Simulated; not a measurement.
# W, r2SCAN: a self-consistent calculation at fixed positions

Program: an electronic-structure code (development build), plane waves with its own PAW datasets. The system is an isolated atom, molecule or cluster in a periodic box.

## Input

Lengths are in Å, energies in eV and positions fractional. Keys for the starting density, mixing and convergence are left out.

```yaml
crystal:
  lattice:
    - [10.840401, 0.0, 0.0]
    - [0.0, 10.86299, 0.0]
    - [0.0, 0.0, 11.359926]
  atoms:
    - { symbol: W, position: [0.5, 0.5, 0.5], spin: 4.0 }
kpoints:
  mp_grid: { grid: [1, 1, 1], shift: [0.0, 0.0, 0.0] }
magnetization:
  spin_polarized: true
scf:
  occupations: { method: fermi_dirac }
hamiltonian:
  pseudopotentials: { kind: paw }
  xc: r2scan
basis:
  ecutwfc: 500
```

## Result

- Free energy: -10389.3328 eV per cell, -10389.3328 eV per atom (its zero depends on the PAW datasets)
- Energy extrapolated to zero smearing: -10389.3328 eV per cell
- Valence electrons: 14
- k-points at the start of the run: 1
- Spin: collinear
- Total spin moment of the cell: about 6.0 μB

Electrons near each atom are the smooth valence density's integral over a sphere (radii in Å: W 1.40). The spheres may overlap, only waves up to 11 Å⁻¹ are summed, and the values aren't ionic charges. The spin moments are the program's own, from other spheres that don't overlap.

| Atom | Electrons | Spin moment, μB |
|---|---|---|
| W 1 | 12.09 | 6.00 |

Long-wave Fourier components of the smooth valence density, as its integral over the cell times exp(-iG·r), in electrons:

| h k l | d, Å | Re | Im |
|---|---|---|---|
| 0 0 1 | 11.360 | -13.3 | 0.00 |
| 0 1 0 | 10.863 | -13.2 | 0.00 |
| 1 0 0 | 10.840 | -13.2 | 0.00 |
| 0 1 1 | 7.851 | 12.6 | 0.00 |
| 0 1 -1 | 7.851 | 12.6 | 0.00 |
| 1 0 1 | 7.843 | 12.6 | 0.00 |
| 1 0 -1 | 7.843 | 12.6 | 0.00 |
| 1 1 0 | 7.673 | 12.5 | 0.00 |
| 1 -1 0 | 7.673 | 12.5 | 0.00 |
| 1 1 1 | 6.359 | -11.9 | 0.00 |
| 1 1 -1 | 6.359 | -11.9 | 0.00 |
| 1 -1 1 | 6.359 | -11.9 | 0.00 |
| 1 -1 -1 | 6.359 | -11.9 | 0.00 |
| 0 0 2 | 5.680 | 11.5 | 0.00 |

This state isn't known to be the ground state.
